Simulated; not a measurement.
# Yb2Rb3TeO5, PBEsol: a self-consistent calculation at fixed positions

Program: an electronic-structure code (development build), plane waves with its own PAW datasets. The cell is a known structure type with other elements put in, at an estimated volume. It was generated, and needn't be a real material.

## Input

Lengths are in Å, energies in eV and positions fractional. Keys for the starting density, mixing and convergence are left out.

```yaml
crystal:
  lattice:
    - [4.468744, 0.0, 0.0]
    - [0.0, 4.468744, 0.0]
    - [0.0, 0.0, 12.048754]
  atoms:
    - { symbol: Yb, position: [0.5, 0.5, 0.17758] }
    - { symbol: Yb, position: [0.5, 0.5, 0.82242] }
    - { symbol: Rb, position: [0.0, 0.0, 0.0] }
    - { symbol: Rb, position: [0.0, 0.0, 0.33754] }
    - { symbol: Rb, position: [0.0, 0.0, 0.66246] }
    - { symbol: Te, position: [0.5, 0.5, 0.5] }
    - { symbol: O, position: [0.0, 0.5, 0.2001] }
    - { symbol: O, position: [0.5, 0.0, 0.2001] }
    - { symbol: O, position: [0.0, 0.5, 0.7999] }
    - { symbol: O, position: [0.5, 0.0, 0.7999] }
    - { symbol: O, position: [0.5, 0.5, 0.0] }
kpoints:
  mp_grid: { grid: [4, 4, 2], shift: [0.0, 0.0, 0.5] }
magnetization:
  spin_polarized: false
scf:
  occupations: { method: cold, width: 0.0488 }
  lower_state_search: "off"
hamiltonian:
  pseudopotentials: { kind: paw }
  xc: pbesol
basis:
  ecutwfc: 420
```

## Result

- Free energy: -46715.1405 eV per cell, -4246.8310 eV per atom (its zero depends on the PAW datasets)
- Energy extrapolated to zero smearing: -46715.1379 eV per cell
- Valence electrons: 121
- k-points at the start of the run: 6
- Spin: not polarised

Electrons near each atom are the smooth valence density's integral over a sphere (radii in Å: Yb 1.40, Rb 1.40, Te 1.40, O 0.95). The spheres may overlap, only waves up to 11 Å⁻¹ are summed, and the values aren't ionic charges.

| Atom | Electrons |
|---|---|
| Yb 1 | 22.16 |
| Yb 2 | 22.16 |
| Rb 3 | 7.45 |
| Rb 4 | 7.51 |
| Rb 5 | 7.51 |
| Te 6 | 13.96 |
| O 7 | 5.51 |
| O 8 | 5.51 |
| O 9 | 5.51 |
| O 10 | 5.51 |
| O 11 | 5.57 |

Long-wave Fourier components of the smooth valence density, as its integral over the cell times exp(-iG·r), in electrons:

| h k l | d, Å | Re | Im |
|---|---|---|---|
| 0 0 1 | 12.049 | 18.0 | 0.00 |
| 0 0 2 | 6.024 | -24.5 | 0.00 |
| 0 1 0 | 4.469 | -38.4 | 0.00 |
| 1 0 0 | 4.469 | -38.4 | 0.00 |
| 0 1 1 | 4.190 | -10.5 | 0.00 |
| 0 1 -1 | 4.190 | -10.5 | 0.00 |
| 1 0 1 | 4.190 | -10.5 | 0.00 |
| 1 0 -1 | 4.190 | -10.5 | 0.00 |
| 0 0 3 | 4.016 | -43.2 | 0.00 |
| 0 1 2 | 3.589 | 6.64 | 0.00 |
| 0 1 -2 | 3.589 | 6.64 | 0.00 |
| 1 0 2 | 3.589 | 6.64 | 0.00 |
| 1 0 -2 | 3.589 | 6.64 | 0.00 |
| 1 1 0 | 3.160 | 42.7 | 0.00 |

This state isn't known to be the ground state.
